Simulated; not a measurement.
# Bi4Cm4, PBE +U: a self-consistent calculation at fixed positions

Program: an electronic-structure code (development build), plane waves with its own PAW datasets. The cell is strained, with displaced atoms. It was generated, and needn't be a real material.

## Input

Lengths are in Å, energies in eV and positions fractional. Keys for the starting density, mixing and convergence are left out.

```yaml
crystal:
  lattice:
    - [-3.266813, 3.248, 6.483408]
    - [3.277366, -3.217011, 6.47319]
    - [3.264009, 3.224426, 0.010385]
  atoms:
    - { symbol: Bi, position: [0.007593, 0.972627, 0.987498] }
    - { symbol: Bi, position: [0.993568, 0.505093, 0.486797] }
    - { symbol: Bi, position: [0.496852, 0.012047, 0.505053] }
    - { symbol: Bi, position: [0.511791, 0.507304, 0.005567] }
    - { symbol: Cm, position: [0.249265, 0.264749, 0.997234], spin: 7.0 }
    - { symbol: Cm, position: [0.254626, 0.765128, 0.520353], spin: 7.0 }
    - { symbol: Cm, position: [0.763086, 0.254888, 0.466312], spin: 7.0 }
    - { symbol: Cm, position: [0.763509, 0.747169, 0.025754], spin: 7.0 }
kpoints:
  mp_grid: { grid: [3, 3, 4], shift: [0.5, 0.0, 0.0] }
magnetization:
  spin_polarized: true
scf:
  occupations: { method: fermi_dirac, width: 0.0682 }
  lower_state_search: full
hamiltonian:
  pseudopotentials: { kind: paw }
  xc: pbe
  hubbard:
    projectors: all-electron-ortho-atomic
    sites: [{ species: Cm, l: f, u_eff: 6.45 }]
basis:
  ecutwfc: 420
```

## Result

- Free energy: -114367.4440 eV per cell, -14295.9305 eV per atom (its zero depends on the PAW datasets)
- Energy extrapolated to zero smearing: -114367.4327 eV per cell
- Valence electrons: 132
- k-points at the start of the run: 19
- Spin: collinear
- Total spin moment of the cell: about 0.0 μB

Electrons near each atom are the smooth valence density's integral over a sphere (radii in Å: Bi 1.40, Cm 1.40). The spheres may overlap, only waves up to 11 Å⁻¹ are summed, and the values aren't ionic charges. The spin moments are the program's own, from other spheres that don't overlap.

| Atom | Electrons | Spin moment, μB |
|---|---|---|
| Bi 1 | 13.08 | 0.00 |
| Bi 2 | 13.09 | 0.00 |
| Bi 3 | 13.03 | 0.00 |
| Bi 4 | 13.04 | 0.00 |
| Cm 5 | 15.20 | -7.04 |
| Cm 6 | 15.25 | -6.96 |
| Cm 7 | 15.22 | 7.00 |
| Cm 8 | 15.27 | 6.95 |

Long-wave Fourier components of the smooth valence density, as its integral over the cell times exp(-iG·r), in electrons:

| h k l | d, Å | Re | Im |
|---|---|---|---|
| 1 0 0 | 7.508 | 2.25 | 0.53 |
| 0 1 0 | 7.492 | -0.94 | 2.34 |
| 1 1 0 | 6.478 | -0.29 | -0.57 |
| 1 -1 0 | 4.599 | -0.28 | -4.93 |
| 0 0 1 | 4.588 | 0.23 | -3.07 |
| 0 1 1 | 3.935 | -4.21 | 4.99 |
| 1 0 -1 | 3.928 | -5.81 | 0.53 |
| 2 1 0 | 3.913 | -0.16 | 1.85 |
| 1 2 0 | 3.906 | 2.24 | 5.37 |
| 1 0 1 | 3.902 | 6.71 | -0.32 |
| 0 1 -1 | 3.891 | -0.28 | -0.12 |
| 2 0 0 | 3.754 | -6.77 | 3.21 |
| 1 1 1 | 3.752 | -6.54 | 5.69 |
| 0 2 0 | 3.746 | -7.20 | 4.92 |

This state isn't known to be the ground state. An open f shell has many self-consistent states, and a run often ends in a higher one.
